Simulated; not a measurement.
# Pt, a composed functional: a self-consistent calculation at fixed positions

Program: an electronic-structure code (development build), plane waves with its own PAW datasets. The system is an isolated atom, molecule or cluster in a periodic box.

## Input

Lengths are in Å, energies in eV and positions fractional. Keys for the starting density, mixing and convergence are left out.

```yaml
crystal:
  lattice:
    - [9.962415, 0.0, 0.0]
    - [0.0, 10.721158, 0.0]
    - [0.0, 0.0, 10.496321]
  atoms:
    - { symbol: Pt, position: [0.940845, 0.629283, 0.120734] }
kpoints:
  mp_grid: { grid: [1, 1, 1], shift: [0.0, 0.0, 0.0] }
magnetization:
  spin_polarized: false
scf:
  occupations: { method: fermi_dirac, width: 0.1168 }
  lower_state_search: "off"
hamiltonian:
  pseudopotentials: { kind: paw }
  xc: { exchange: r2scan, correlation: pbe }
basis:
  ecutwfc: 500
```

## Result

- Free energy: -12528.3939 eV per cell, -12528.3939 eV per atom (its zero depends on the PAW datasets)
- Energy extrapolated to zero smearing: -12528.2120 eV per cell
- Valence electrons: 18
- k-points at the start of the run: 1
- Spin: not polarised

Electrons near each atom are the smooth valence density's integral over a sphere (radii in Å: Pt 1.40). The spheres may overlap, only waves up to 11 Å⁻¹ are summed, and the values aren't ionic charges.

| Atom | Electrons |
|---|---|
| Pt 1 | 16.61 |

Long-wave Fourier components of the smooth valence density, as its integral over the cell times exp(-iG·r), in electrons:

| h k l | d, Å | Re | Im |
|---|---|---|---|
| 0 1 0 | 10.721 | -11.9 | 12.5 |
| 0 0 1 | 10.496 | 12.5 | -11.8 |
| 1 0 0 | 9.962 | 16.0 | 6.22 |
| 0 1 1 | 7.500 | 0.00 | 16.5 |
| 0 1 -1 | 7.500 | -16.5 | 0.89 |
| 1 1 0 | 7.298 | -14.8 | 7.00 |
| 1 -1 0 | 7.298 | -6.19 | -15.2 |
| 1 0 1 | 7.226 | 15.2 | -6.18 |
| 1 0 -1 | 7.226 | 6.98 | 14.8 |
| 1 1 1 | 5.992 | -5.71 | 14.7 |
| 1 1 -1 | 5.992 | -14.9 | -4.92 |
| 1 -1 1 | 5.992 | -14.3 | -6.49 |
| 1 -1 -1 | 5.992 | 5.71 | -14.6 |
| 0 2 0 | 5.361 | -0.82 | -15.2 |

This state isn't known to be the ground state.
